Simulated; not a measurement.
# NbP6Li2, PBE: a self-consistent calculation at fixed positions

Program: an electronic-structure code (development build), plane waves with its own PAW datasets. The cell is a known structure type with other elements put in, then strained and with its atoms displaced. It was generated, and needn't be a real material.

## Input

Lengths are in Å, energies in eV and positions fractional. Keys for the starting density, mixing and convergence are left out.

```yaml
crystal:
  lattice:
    - [2.868317, 4.762922, 0.091672]
    - [-2.846662, 4.750419, 0.079217]
    - [0.011586, 0.091781, 5.142264]
  atoms:
    - { symbol: Nb, position: [0.007904, 0.971504, 0.015102] }
    - { symbol: P, position: [0.326228, 0.653474, 0.275233] }
    - { symbol: P, position: [0.993984, 0.33856, 0.281601] }
    - { symbol: P, position: [0.668927, 0.00015, 0.243448] }
    - { symbol: P, position: [0.99314, 0.656166, 0.735154] }
    - { symbol: P, position: [0.696786, 0.329062, 0.710278] }
    - { symbol: P, position: [0.321118, 0.989825, 0.744221] }
    - { symbol: Li, position: [0.316735, 0.337348, 0.501036] }
    - { symbol: Li, position: [0.677167, 0.659097, 0.504244] }
kpoints:
  mp_grid: { grid: [4, 4, 4], shift: [0.0, 0.5, 0.0] }
magnetization:
  spin_polarized: false
scf:
  occupations: { method: fermi_dirac }
  lower_state_search: "off"
hamiltonian:
  pseudopotentials: { kind: paw }
  xc: pbe
basis:
  ecutwfc: 420
```

## Result

- Free energy: -9489.4994 eV per cell, -1054.3888 eV per atom (its zero depends on the PAW datasets)
- Energy extrapolated to zero smearing: -9489.4182 eV per cell
- Valence electrons: 49
- k-points at the start of the run: 32
- Spin: not polarised

Electrons near each atom are the smooth valence density's integral over a sphere (radii in Å: Nb 1.40, P 1.39, Li 1.40). The spheres may overlap, only waves up to 11 Å⁻¹ are summed, and the values aren't ionic charges.

| Atom | Electrons |
|---|---|
| Nb 1 | 12.32 |
| P 2 | 4.48 |
| P 3 | 4.35 |
| P 4 | 4.61 |
| P 5 | 4.43 |
| P 6 | 4.31 |
| P 7 | 4.45 |
| Li 8 | 4.17 |
| Li 9 | 4.34 |

Long-wave Fourier components of the smooth valence density, as its integral over the cell times exp(-iG·r), in electrons:

| h k l | d, Å | Re | Im |
|---|---|---|---|
| 0 0 1 | 5.140 | 2.78 | -0.92 |
| 1 0 0 | 4.908 | 8.91 | -0.17 |
| 0 1 0 | 4.889 | 6.79 | 1.74 |
| 1 1 0 | 4.754 | 7.27 | 0.72 |
| 1 0 1 | 3.589 | 9.45 | -0.76 |
| 0 1 1 | 3.569 | 11.1 | 1.23 |
| 1 1 1 | 3.554 | 10.9 | 0.72 |
| 0 1 -1 | 3.517 | 11.1 | 2.52 |
| 1 0 -1 | 3.511 | 9.54 | -0.14 |
| 1 1 -1 | 3.429 | 8.36 | 2.35 |
| 1 -1 0 | 2.857 | 5.19 | -1.27 |
| 2 1 0 | 2.777 | 5.89 | 0.44 |
| 1 2 0 | 2.767 | 5.54 | 1.87 |
| 0 0 2 | 2.570 | 2.57 | -1.30 |

This state isn't known to be the ground state.
